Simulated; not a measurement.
# Mg2Pd, PBE0: a self-consistent calculation at fixed positions

Program: an electronic-structure code (development build), plane waves with its own PAW datasets. The cell is a crystal's, with a point defect. It was generated, and needn't be a real material.

## Input

Lengths are in Å, energies in eV and positions fractional. Keys for the starting density, mixing and convergence are left out.

```yaml
crystal:
  lattice:
    - [3.122882, -0.032622, -3.149552]
    - [-0.054159, 3.095926, -0.021536]
    - [3.010074, -0.075695, 3.036743]
  atoms:
    - { symbol: Mg, position: [0.015029, 0.049486, 0.070686] }
    - { symbol: Mg, position: [0.526713, 0.980101, 0.501227] }
    - { symbol: Pd, position: [0.061809, 0.491267, 0.461497], spin: 1.0 }
kpoints:
  mp_grid: { grid: [2, 4, 3], shift: [0, 0, 0] }
magnetization:
  spin_polarized: true
scf:
  occupations: { method: fermi_dirac, width: 0.074 }
hamiltonian:
  pseudopotentials: { kind: paw }
  xc: pbe0
basis:
  ecutwfc: 420
```

## Result

The hybrid ran on the mesh above. Its free energy and density were then corrected to a 4×6×4 mesh, by adding the change that a PBE run showed between the two meshes.

- Free energy: -10823.6184 eV per cell, -3607.8728 eV per atom (its zero depends on the PAW datasets)
- Valence electrons: 38
- k-points at the start of the run: 14
- Spin: collinear
- Total spin moment of the cell: about -0.1 μB

Electrons near each atom are the smooth valence density's integral over a sphere (radii in Å: Mg 1.40, Pd 1.40). The spheres may overlap, only waves up to 11 Å⁻¹ are summed, and the values aren't ionic charges. The spin moments are the program's own, from other spheres that don't overlap.

| Atom | Electrons | Spin moment, μB |
|---|---|---|
| Mg 1 | 9.52 | 0.00 |
| Mg 2 | 9.07 | -0.02 |
| Pd 3 | 17.57 | 0.01 |

Long-wave Fourier components of the smooth valence density, as its integral over the cell times exp(-iG·r), in electrons:

| h k l | d, Å | Re | Im |
|---|---|---|---|
| 1 0 0 | 4.435 | 13.7 | -5.00 |
| 0 0 1 | 4.274 | -14.9 | -6.99 |
| 0 1 0 | 3.094 | 1.88 | -1.98 |
| 1 0 -1 | 3.091 | 4.20 | 8.42 |
| 1 0 1 | 3.063 | 1.41 | -3.24 |
| 1 -1 0 | 2.556 | -8.87 | 7.61 |
| 0 1 -1 | 2.549 | 9.75 | -1.87 |
| 1 1 0 | 2.520 | -9.80 | 0.91 |
| 0 1 1 | 2.466 | 7.42 | -2.30 |
| 2 0 0 | 2.217 | 17.9 | -9.12 |
| 1 -1 1 | 2.217 | 20.2 | -4.88 |
| 1 1 -1 | 2.203 | 19.3 | -4.61 |
| 1 -1 -1 | 2.171 | 17.0 | -3.28 |
| 1 1 1 | 2.139 | 18.0 | -5.52 |

This state isn't known to be the ground state.
